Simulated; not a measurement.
# Mg3Sb2, PBE: a self-consistent calculation at fixed positions

Program: an electronic-structure code (development build), plane waves with its own PAW datasets. The cell is strained, with displaced atoms. It was generated, and needn't be a real material.

## Input

Lengths are in Å, energies in eV and positions fractional. Keys for the starting density, mixing and convergence are left out.

```yaml
crystal:
  lattice:
    - [4.527739, 0.065393, 0.020455]
    - [-2.207238, 4.08895, -0.003736]
    - [0.032339, 0.011851, 7.405468]
  atoms:
    - { symbol: Mg, position: [0.322623, 0.663357, 0.642306], spin: 0.2 }
    - { symbol: Mg, position: [0.668806, 0.335956, 0.3691], spin: 0.2 }
    - { symbol: Sb, position: [0.34017, 0.678693, 0.23499], spin: 0.2 }
    - { symbol: Sb, position: [0.676056, 0.341904, 0.774565], spin: 0.2 }
    - { symbol: Mg, position: [0.000251, 0.991755, 0.993336], spin: 0.2 }
kpoints:
  mp_grid: { grid: [5, 5, 3], shift: [0.0, 0.5, 0.0] }
magnetization:
  spin_polarized: true
scf:
  occupations: { method: fermi_dirac, width: 0.0541 }
hamiltonian:
  pseudopotentials: { kind: paw }
  xc: pbe
basis:
  ecutwfc: 420
total_charge: -1.0
```

## Result

- Free energy: -18734.7852 eV per cell, -3746.9570 eV per atom (its zero depends on the PAW datasets)
- Energy extrapolated to zero smearing: -18734.7785 eV per cell
- Valence electrons: 61
- k-points at the start of the run: 38
- Spin: collinear, with every site's spin moment under 0.01 μB

Electrons near each atom are the smooth valence density's integral over a sphere (radii in Å: Mg 1.40, Sb 1.40). The spheres may overlap, only waves up to 11 Å⁻¹ are summed, and the values aren't ionic charges.

| Atom | Electrons |
|---|---|
| Mg 1 | 8.98 |
| Mg 2 | 8.97 |
| Sb 3 | 13.28 |
| Sb 4 | 13.30 |
| Mg 5 | 8.84 |

Long-wave Fourier components of the smooth valence density, as its integral over the cell times exp(-iG·r), in electrons:

| h k l | d, Å | Re | Im |
|---|---|---|---|
| 0 0 1 | 7.405 | 0.54 | 0.71 |
| 0 1 0 | 4.120 | -11.2 | 1.11 |
| 1 0 0 | 4.015 | -10.2 | 0.34 |
| 1 -1 0 | 3.921 | -11.5 | -0.77 |
| 0 0 2 | 3.703 | -14.8 | 2.03 |
| 0 1 1 | 3.605 | 19.3 | -0.70 |
| 0 1 -1 | 3.596 | 3.67 | 1.31 |
| 1 0 1 | 3.544 | 3.63 | 1.69 |
| 1 0 -1 | 3.516 | 18.2 | -1.02 |
| 1 -1 1 | 3.474 | 18.6 | -0.29 |
| 1 -1 -1 | 3.456 | 4.04 | -0.61 |
| 0 1 2 | 2.758 | 30.5 | -1.35 |
| 0 1 -2 | 2.750 | 0.65 | -1.02 |
| 1 0 2 | 2.735 | 0.10 | 0.56 |

This state isn't known to be the ground state.
